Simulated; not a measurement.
# In2HgSe4, PBE: a self-consistent calculation at fixed positions

Program: an electronic-structure code (development build), plane waves with its own PAW datasets. The cell is a known structure type with other elements put in, at an estimated volume. It was generated, and needn't be a real material.

## Input

Lengths are in Å, energies in eV and positions fractional. Keys for the starting density, mixing and convergence are left out.

```yaml
crystal:
  lattice:
    - [0.0, 5.930178, 0.0]
    - [5.930178, 0.0, 0.0]
    - [2.965089, 2.965089, -5.92922]
  atoms:
    - { symbol: In, position: [0.75, 0.25, 0.5] }
    - { symbol: Hg, position: [0.0, 0.0, 0.0] }
    - { symbol: Se, position: [0.365, 0.405, 0.73] }
    - { symbol: Se, position: [0.595, 0.095, 0.27] }
    - { symbol: Se, position: [0.905, 0.865, 0.73] }
    - { symbol: Se, position: [0.135, 0.635, 0.27] }
    - { symbol: In, position: [0.5, 0.5, 0.0] }
kpoints:
  mp_grid: { grid: [4, 4, 3], shift: [0.0, 0.0, 0.0] }
magnetization:
  spin_polarized: false
scf:
  occupations: { method: fermi_dirac }
  lower_state_search: "off"
hamiltonian:
  pseudopotentials: { kind: paw }
  xc: pbe
basis:
  ecutwfc: 420
```

## Result

- Free energy: -46888.6549 eV per cell, -6698.3793 eV per atom (its zero depends on the PAW datasets)
- Energy extrapolated to zero smearing: -46888.6530 eV per cell
- Valence electrons: 110
- k-points at the start of the run: 26
- Spin: not polarised

Electrons near each atom are the smooth valence density's integral over a sphere (radii in Å: In 1.40, Hg 1.40, Se 1.40). The spheres may overlap, only waves up to 11 Å⁻¹ are summed, and the values aren't ionic charges.

| Atom | Electrons |
|---|---|
| In 1 | 11.46 |
| Hg 2 | 18.64 |
| Se 3 | 15.00 |
| Se 4 | 15.00 |
| Se 5 | 15.00 |
| Se 6 | 15.00 |
| In 7 | 11.46 |

Long-wave Fourier components of the smooth valence density, as its integral over the cell times exp(-iG·r), in electrons:

| h k l | d, Å | Re | Im |
|---|---|---|---|
| 0 0 1 | 5.929 | 10.3 | 0.00 |
| 0 1 0 | 5.304 | 6.40 | -5.22 |
| 0 1 1 | 5.304 | 6.40 | 5.22 |
| 1 0 0 | 5.304 | 6.40 | 5.22 |
| 1 0 1 | 5.304 | 6.40 | -5.22 |
| 1 1 1 | 4.193 | 14.5 | 0.00 |
| 1 -1 0 | 4.193 | 14.5 | 0.00 |
| 1 1 0 | 3.424 | 30.6 | 46.1 |
| 1 1 2 | 3.424 | 30.6 | -46.1 |
| 1 -1 1 | 3.424 | 30.6 | 46.1 |
| 1 -1 -1 | 3.424 | 30.6 | -46.1 |
| 0 1 2 | 3.289 | 5.34 | -11.2 |
| 0 1 -1 | 3.289 | 5.34 | 11.2 |
| 1 0 2 | 3.289 | 5.34 | 11.2 |

This state isn't known to be the ground state.
